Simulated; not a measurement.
# CaTe, r2SCAN: a self-consistent calculation at fixed positions

Program: an electronic-structure code (development build), plane waves with its own PAW datasets. The cell is a known structure type with other elements put in, then strained and with its atoms displaced. It was generated, and needn't be a real material.

## Input

Lengths are in Å, energies in eV and positions fractional. Keys for the starting density, mixing and convergence are left out.

```yaml
crystal:
  lattice:
    - [4.020368, 0.020515, 0.003892]
    - [0.020515, 4.030761, -0.016854]
    - [0.003892, -0.016854, 4.070836]
  atoms:
    - { symbol: Ca, position: [0.017609, 0.992851, 0.974896] }
    - { symbol: Te, position: [0.472578, 0.50775, 0.454342] }
kpoints:
  mp_grid: { grid: [5, 5, 5], shift: [0.5, 0.5, 0.0] }
magnetization:
  spin_polarized: false
scf:
  occupations: { method: cold, width: 0.041 }
  lower_state_search: "off"
hamiltonian:
  pseudopotentials: { kind: paw }
  xc: r2scan
basis:
  ecutwfc: 500
```

## Result

- Free energy: -8819.5629 eV per cell, -4409.7814 eV per atom (its zero depends on the PAW datasets)
- Energy extrapolated to zero smearing: -8819.5629 eV per cell
- Valence electrons: 26
- k-points at the start of the run: 63
- Spin: not polarised

Electrons near each atom are the smooth valence density's integral over a sphere (radii in Å: Ca 1.40, Te 1.40). The spheres may overlap, only waves up to 11 Å⁻¹ are summed, and the values aren't ionic charges.

| Atom | Electrons |
|---|---|
| Ca 1 | 8.27 |
| Te 2 | 14.18 |

Long-wave Fourier components of the smooth valence density, as the integral over the cell of the density times exp(-iG·r), in electrons:

| h k l | d, Å | Re | Im |
|---|---|---|---|
| 0 0 1 | 4.071 | -4.63 | -2.30 |
| 0 1 0 | 4.030 | -4.99 | 0.89 |
| 1 0 0 | 4.020 | -4.85 | -2.80 |
| 0 1 -1 | 2.876 | 13.9 | -3.57 |
| 1 0 1 | 2.863 | 13.4 | 4.23 |
| 1 1 0 | 2.861 | 14.3 | 0.75 |
| 1 0 -1 | 2.858 | 14.1 | -2.45 |
| 0 1 1 | 2.852 | 13.9 | 3.18 |
| 1 -1 0 | 2.832 | 13.9 | 1.12 |
| 1 1 -1 | 2.346 | -2.76 | 0.18 |
| 1 1 1 | 2.336 | -2.15 | -2.44 |
| 1 -1 1 | 2.333 | -1.82 | -3.46 |
| 1 -1 -1 | 2.317 | -2.90 | -0.88 |
| 0 0 2 | 2.035 | 8.52 | 4.40 |

This state isn't known to be the ground state.
